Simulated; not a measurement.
# Cs2Br2F2, r2SCAN: a self-consistent calculation at fixed positions

Program: an electronic-structure code (development build), plane waves with its own PAW datasets. The cell is a known structure type with other elements put in, then strained and with its atoms displaced. It was generated, and needn't be a real material.

## Input

Lengths are in Å, energies in eV and positions fractional. Keys for the starting density, mixing and convergence are left out.

```yaml
crystal:
  lattice:
    - [4.619891, 0.021562, -0.002739]
    - [0.021562, 4.605406, -0.019893]
    - [-0.004521, -0.032836, 7.689203]
  atoms:
    - { symbol: Cs, position: [0.24626, 0.247274, 0.195543] }
    - { symbol: Cs, position: [0.752462, 0.764407, 0.801462] }
    - { symbol: Br, position: [0.249494, 0.2581, 0.647788] }
    - { symbol: Br, position: [0.739918, 0.756583, 0.359853] }
    - { symbol: F, position: [0.763361, 0.281351, 0.003143] }
    - { symbol: F, position: [0.263928, 0.763283, 0.00661] }
kpoints:
  mp_grid: { grid: [4, 4, 3], shift: [0.0, 0.0, 0.5] }
magnetization:
  spin_polarized: false
scf:
  occupations: { method: cold, width: 0.1732 }
  lower_state_search: "off"
hamiltonian:
  pseudopotentials: { kind: paw }
  xc: r2scan
basis:
  ecutwfc: 500
```

## Result

- Free energy: -18579.7277 eV per cell, -3096.6213 eV per atom (its zero depends on the PAW datasets)
- Energy extrapolated to zero smearing: -18579.7431 eV per cell
- Valence electrons: 46
- k-points at the start of the run: 26
- Spin: not polarised

Electrons near each atom are the smooth valence density's integral over a sphere (radii in Å: Cs 1.40, Br 1.40, F 0.96). The spheres may overlap, only waves up to 11 Å⁻¹ are summed, and the values aren't ionic charges.

| Atom | Electrons |
|---|---|
| Cs 1 | 6.70 |
| Cs 2 | 6.71 |
| Br 3 | 5.87 |
| Br 4 | 5.86 |
| F 5 | 6.63 |
| F 6 | 6.63 |

Long-wave Fourier components of the smooth valence density, as its integral over the cell times exp(-iG·r), in electrons:

| h k l | d, Å | Re | Im |
|---|---|---|---|
| 0 0 1 | 7.689 | 11.0 | -0.19 |
| 1 0 0 | 4.620 | -0.10 | -0.01 |
| 0 1 0 | 4.605 | -0.19 | 0.08 |
| 0 1 -1 | 3.966 | 1.58 | -0.18 |
| 1 0 -1 | 3.962 | 2.59 | -0.42 |
| 1 0 1 | 3.958 | -2.19 | -0.03 |
| 0 1 1 | 3.936 | -2.61 | -0.11 |
| 0 0 2 | 3.845 | 3.32 | -0.80 |
| 1 1 0 | 3.277 | -2.30 | -2.26 |
| 1 -1 0 | 3.246 | 1.88 | 0.17 |
| 1 1 -1 | 3.022 | 13.0 | -2.03 |
| 1 1 1 | 3.007 | 11.7 | -2.87 |
| 1 -1 1 | 2.996 | -12.7 | -0.36 |
| 1 -1 -1 | 2.985 | -12.4 | -1.24 |

This state isn't known to be the ground state.
